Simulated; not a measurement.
# Mn12La, r2SCAN +U: a self-consistent calculation at fixed positions

Program: an electronic-structure code (development build), plane waves with its own PAW datasets. The cell is a known structure type with other elements put in, at an estimated volume. It was generated, and needn't be a real material.

## Input

Lengths are in Å, energies in eV and positions fractional. Keys for the starting density, mixing and convergence are left out.

```yaml
crystal:
  lattice:
    - [0.0, 0.0, 4.879504]
    - [4.394422, -4.394422, 2.439752]
    - [4.394422, 4.394422, -2.439752]
  atoms:
    - { symbol: Mn, position: [0.0, 0.36, 0.36] }
    - { symbol: Mn, position: [0.36, 0.64, 0.36] }
    - { symbol: Mn, position: [0.0, 0.64, 0.64] }
    - { symbol: Mn, position: [0.64, 0.36, 0.64] }
    - { symbol: Mn, position: [0.5, 0.0, 0.5] }
    - { symbol: Mn, position: [0.5, 0.5, 0.0] }
    - { symbol: Mn, position: [0.0, 0.0, 0.5] }
    - { symbol: Mn, position: [0.0, 0.5, 0.0] }
    - { symbol: Mn, position: [0.5, 0.78, 0.78] }
    - { symbol: Mn, position: [0.28, 0.22, 0.78] }
    - { symbol: Mn, position: [0.5, 0.22, 0.22] }
    - { symbol: Mn, position: [0.72, 0.78, 0.22] }
    - { symbol: La, position: [0.0, 0.0, 0.0] }
kpoints:
  mp_grid: { grid: [4, 3, 3], shift: [0.5, 0.0, 0.0] }
magnetization:
  spin_polarized: false
scf:
  occupations: { method: fermi_dirac }
  lower_state_search: "off"
hamiltonian:
  pseudopotentials: { kind: paw }
  xc: r2scan
  hubbard:
    projectors: all-electron-ortho-atomic
    sites: [{ species: Mn, l: d, u_eff: 3.98 }]
basis:
  ecutwfc: 500
```

## Result

- Free energy: -53051.9742 eV per cell, -4080.9211 eV per atom (its zero depends on the PAW datasets)
- Energy extrapolated to zero smearing: -53051.7912 eV per cell
- Valence electrons: 191
- k-points at the start of the run: 12
- Spin: not polarised

Electrons near each atom are the smooth valence density's integral over a sphere (radii in Å: Mn 1.40, La 1.40). The spheres may overlap, only waves up to 11 Å⁻¹ are summed, and the values aren't ionic charges.

| Atom | Electrons |
|---|---|
| Mn 1 | 14.48 |
| Mn 2 | 14.48 |
| Mn 3 | 14.48 |
| Mn 4 | 14.48 |
| Mn 5 | 14.84 |
| Mn 6 | 14.84 |
| Mn 7 | 14.84 |
| Mn 8 | 14.84 |
| Mn 9 | 14.63 |
| Mn 10 | 14.63 |
| Mn 11 | 14.63 |
| Mn 12 | 14.63 |
| La 13 | 8.33 |

Eigenvalues of the Hubbard occupation matrices (for one spin):

- Mn 1 3d: 0.11 0.15 0.87 0.88 0.90
- Mn 2 3d: 0.11 0.15 0.87 0.88 0.90
- Mn 3 3d: 0.11 0.15 0.87 0.88 0.90
- Mn 4 3d: 0.11 0.15 0.87 0.88 0.90
- Mn 5 3d: 0.20 0.48 0.62 0.77 0.90
- Mn 6 3d: 0.20 0.48 0.62 0.77 0.90
- Mn 7 3d: 0.20 0.49 0.62 0.76 0.90
- Mn 8 3d: 0.20 0.49 0.62 0.76 0.90
- Mn 9 3d: 0.12 0.16 0.84 0.86 0.92
- Mn 10 3d: 0.12 0.16 0.84 0.86 0.92
- Mn 11 3d: 0.12 0.16 0.84 0.86 0.92
- Mn 12 3d: 0.12 0.16 0.84 0.86 0.92

Long-wave Fourier components of the smooth valence density, as its integral over the cell times exp(-iG·r), in electrons:

| h k l | d, Å | Re | Im |
|---|---|---|---|
| 0 0 1 | 6.215 | -16.1 | 0.00 |
| 0 1 0 | 6.215 | -16.1 | 0.00 |
| 0 1 1 | 4.394 | -21.4 | 0.00 |
| 0 1 -1 | 4.394 | -21.4 | 0.00 |
| 1 0 0 | 4.266 | -14.0 | 0.00 |
| 1 0 -1 | 4.266 | -14.0 | 0.00 |
| 1 1 0 | 4.266 | -14.0 | 0.00 |
| 1 1 -1 | 4.266 | -14.0 | 0.00 |
| 0 0 2 | 3.107 | -0.61 | 0.00 |
| 0 2 0 | 3.107 | -0.61 | 0.00 |
| 1 0 1 | 3.061 | 2.39 | 0.00 |
| 1 0 -2 | 3.061 | 2.40 | 0.00 |
| 1 1 1 | 3.061 | 2.39 | 0.00 |
| 1 1 -2 | 3.061 | 2.39 | 0.00 |

A later search on this cell and these settings reached a state 113 meV per atom lower, so the state above isn't the ground state.
